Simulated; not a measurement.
# Ti2O4, HSE06: a self-consistent calculation at fixed positions

Program: an electronic-structure code (development build), plane waves with its own PAW datasets. The cell matches entry 1530151 of the Crystallography Open Database, at 1.000 times its volume per atom.

## Input

Lengths are in Å, energies in eV and positions fractional. Keys for the starting density, mixing and convergence are left out.

```yaml
crystal:
  lattice:
    - [-1.89, 1.89, 4.755]
    - [1.89, -1.89, 4.755]
    - [1.89, 1.89, -4.755]
  atoms:
    - { symbol: Ti, position: [0.0, 0.0, 0.0], spin: 1.0 }
    - { symbol: Ti, position: [0.75, 0.25, 0.5], spin: 1.0 }
    - { symbol: O, position: [0.1775, 0.1775, 0.0] }
    - { symbol: O, position: [0.9275, 0.4275, 0.5] }
    - { symbol: O, position: [0.5725, 0.0725, 0.5] }
    - { symbol: O, position: [0.8225, 0.8225, 0.0] }
kpoints:
  mp_grid: { grid: [3, 3, 4], shift: [0, 0, 0] }
magnetization:
  spin_polarized: true
scf:
  occupations: { method: gaussian, width: 0.0157 }
hamiltonian:
  pseudopotentials: { kind: paw }
  xc: hse06
basis:
  ecutwfc: 420
```

## Result

The hybrid ran on the mesh above. Its free energy and density were then corrected to a 5×5×7 mesh, by adding the change that a PBE run showed between the two meshes.

- Free energy: -7271.6153 eV per cell, -1211.9359 eV per atom (its zero depends on the PAW datasets)
- Valence electrons: 48
- k-points at the start of the run: 14
- Spin: collinear, with every site's spin moment under 0.01 μB

Electrons near each atom are the smooth valence density's integral over a sphere (radii in Å: Ti 1.40, O 0.95). The spheres may overlap, only waves up to 11 Å⁻¹ are summed, and the values aren't ionic charges.

| Atom | Electrons |
|---|---|
| Ti 1 | 12.98 |
| Ti 2 | 12.98 |
| O 3 | 5.96 |
| O 4 | 5.96 |
| O 5 | 5.96 |
| O 6 | 5.96 |

Long-wave Fourier components of the smooth valence density, as its integral over the cell times exp(-iG·r), in electrons:

| h k l | d, Å | Re | Im |
|---|---|---|---|
| 1 0 -1 | 3.513 | 12.3 | -12.3 |
| 0 1 0 | 3.513 | 12.3 | -12.3 |
| 0 1 -1 | 3.513 | 12.3 | 12.3 |
| 1 0 0 | 3.513 | 12.3 | 12.3 |
| 2 1 -2 | 2.429 | -1.71 | -1.71 |
| 1 2 -2 | 2.429 | -1.71 | 1.71 |
| 1 2 -1 | 2.429 | -1.71 | -1.71 |
| 2 1 -1 | 2.429 | -1.71 | 1.71 |
| 2 2 -2 | 2.377 | 7.65 | 0.00 |
| 2 0 -1 | 2.330 | 2.33 | 0.00 |
| 0 2 -1 | 2.330 | 2.33 | 0.00 |
| 1 1 0 | 2.330 | 2.33 | 0.00 |
| 1 1 -2 | 2.330 | 2.33 | 0.00 |
| 1 -1 1 | 1.890 | 20.5 | 0.00 |

This state isn't known to be the ground state. A hybrid can settle in a wrong state on a partly filled d or f shell, so these values are doubtful.
